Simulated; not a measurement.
# Ga4Ba, r2SCAN: a self-consistent calculation at fixed positions

Program: an electronic-structure code (development build), plane waves with its own PAW datasets. The cell is a slab in vacuum. It was generated, and needn't be a real material.

## Input

Lengths are in Å, energies in eV and positions fractional. Keys for the starting density, mixing and convergence are left out.

```yaml
crystal:
  lattice:
    - [4.660756, 0.0, 0.0]
    - [2.633206, -5.906598, 0.0]
    - [0.0, 0.0, 20.17741524]
  atoms:
    - { symbol: Ga, position: [0.69901, 0.524613, 0.42126308] }
    - { symbol: Ga, position: [0.171786, 0.691697, 0.52532196] }
    - { symbol: Ga, position: [0.285763, 0.371223, 0.4447679] }
    - { symbol: Ga, position: [0.536648, 0.894291, 0.50169571] }
    - { symbol: Ba, position: [0.921328, 0.230934, 0.57873693] }
kpoints:
  mp_grid: { grid: [4, 3, 1], shift: [0.0, 0.0, 0.0] }
magnetization:
  spin_polarized: false
scf:
  occupations: { method: methfessel_paxton, width: 0.0489 }
  lower_state_search: "off"
hamiltonian:
  pseudopotentials: { kind: paw }
  xc: r2scan
efield:
  axis: 3
  dipole_correction: true
basis:
  ecutwfc: 500
```

## Result

- Free energy: -21124.6005 eV per cell, -4224.9201 eV per atom (its zero depends on the PAW datasets)
- Energy extrapolated to zero smearing: -21124.6000 eV per cell
- Valence electrons: 62
- k-points at the start of the run: 7
- Spin: not polarised

Electrons near each atom are the smooth valence density's integral over a sphere (radii in Å: Ga 1.40, Ba 1.40). The spheres may overlap, only waves up to 11 Å⁻¹ are summed, and the values aren't ionic charges.

| Atom | Electrons |
|---|---|
| Ga 1 | 11.86 |
| Ga 2 | 11.96 |
| Ga 3 | 11.97 |
| Ga 4 | 11.90 |
| Ba 5 | 7.34 |

Long-wave Fourier components of the smooth valence density, as the integral over the cell of the density times exp(-iG·r), in electrons:

| h k l | d, Å | Re | Im |
|---|---|---|---|
| 0 0 1 | 20.177 | -57.6 | -3.79 |
| 0 0 2 | 10.089 | 45.8 | 6.88 |
| 0 0 3 | 6.726 | -30.4 | -8.49 |
| 0 1 0 | 5.907 | -13.6 | 4.51 |
| 0 1 1 | 5.669 | 11.0 | 2.42 |
| 0 1 -1 | 5.669 | 12.4 | -13.4 |
| 0 1 2 | 5.097 | -4.50 | -5.73 |
| 0 1 -2 | 5.097 | -8.59 | 21.7 |
| 0 0 4 | 5.044 | 15.3 | 8.02 |
| 0 1 3 | 4.438 | -4.77 | 5.05 |
| 0 1 -3 | 4.438 | 3.88 | -27.3 |
| 1 1 0 | 4.408 | -3.65 | -2.53 |
| 1 1 1 | 4.307 | 2.94 | 4.95 |
| 1 1 -1 | 4.307 | 5.04 | -2.32 |

This state isn't known to be the ground state.
